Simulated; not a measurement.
# FeCuLi2S4, r2SCAN +U: a self-consistent calculation at fixed positions

Program: an electronic-structure code (development build), plane waves with its own PAW datasets. The cell is a known structure type with other elements put in, at an estimated volume. It was generated, and needn't be a real material.

## Input

Lengths are in Å, energies in eV and positions fractional. Keys for the starting density, mixing and convergence are left out.

```yaml
crystal:
  lattice:
    - [4.1656543, 4.22803645, 0.0]
    - [4.1656543, -4.22803645, 0.0]
    - [4.17202743, 0.0, -4.19686371]
  atoms:
    - { symbol: Fe, position: [0.0054, 0.9946, 0.5] }
    - { symbol: Cu, position: [0.25505, 0.74495, 0.0] }
    - { symbol: Li, position: [0.7966, 0.2034, 0.0] }
    - { symbol: Li, position: [0.5373, 0.4627, 0.5] }
    - { symbol: S, position: [0.6156, 0.8502, 0.9741] }
    - { symbol: S, position: [0.1498, 0.3844, 0.0259] }
    - { symbol: S, position: [0.3335, 0.0803, 0.5618] }
    - { symbol: S, position: [0.9197, 0.6665, 0.4382] }
kpoints:
  mp_grid: { grid: [4, 4, 4], shift: [0.0, 0.0, 0.5] }
magnetization:
  spin_polarized: true
scf:
  occupations: { method: cold, width: 0.2512 }
hamiltonian:
  pseudopotentials: { kind: paw }
  xc: r2scan
  hubbard:
    projectors: all-electron-ortho-atomic
    sites:
      - { species: Cu, l: d, u_eff: 5.48 }
      - { species: Fe, l: d, u_eff: 3.74 }
basis:
  ecutwfc: 500
```

## Result

- Free energy: -15152.7743 eV per cell, -1894.0968 eV per atom (its zero depends on the PAW datasets)
- Energy extrapolated to zero smearing: -15152.7820 eV per cell
- Valence electrons: 65
- k-points at the start of the run: 20
- Spin: collinear
- Total spin moment of the cell: about 3.1 μB

Electrons near each atom are the smooth valence density's integral over a sphere (radii in Å: Fe 1.40, Cu 1.40, Li 1.40, S 1.32). The spheres may overlap, only waves up to 11 Å⁻¹ are summed, and the values aren't ionic charges. The spin moments are the program's own, from other spheres that don't overlap.

| Atom | Electrons | Spin moment, μB |
|---|---|---|
| Fe 1 | 15.53 | 3.63 |
| Cu 2 | 19.37 | -0.25 |
| Li 3 | 2.59 | 0.00 |
| Li 4 | 2.82 | 0.01 |
| S 5 | 5.45 | -0.08 |
| S 6 | 5.45 | -0.08 |
| S 7 | 5.45 | -0.09 |
| S 8 | 5.45 | -0.09 |

Long-wave Fourier components of the smooth valence density, as its integral over the cell times exp(-iG·r), in electrons:

| h k l | d, Å | Re | Im |
|---|---|---|---|
| 0 1 1 | 4.848 | -12.3 | 17.1 |
| 1 0 1 | 4.848 | -12.3 | -17.1 |
| 0 1 0 | 4.843 | 12.4 | 16.9 |
| 1 0 0 | 4.843 | 12.4 | -16.9 |
| 1 -1 0 | 4.228 | -2.52 | 0.33 |
| 0 0 1 | 4.197 | 3.85 | 0.00 |
| 1 1 1 | 4.166 | 3.81 | 0.00 |
| 1 -1 1 | 2.979 | -28.2 | 13.5 |
| 1 -1 -1 | 2.979 | -28.2 | 13.5 |
| 0 2 1 | 2.967 | -29.2 | 6.41 |
| 2 0 1 | 2.967 | -29.2 | -6.41 |
| 1 1 2 | 2.959 | 19.7 | 0.00 |
| 1 1 0 | 2.954 | 19.7 | 0.00 |
| 1 -2 -1 | 2.545 | -8.54 | 11.0 |

This state isn't known to be the ground state.
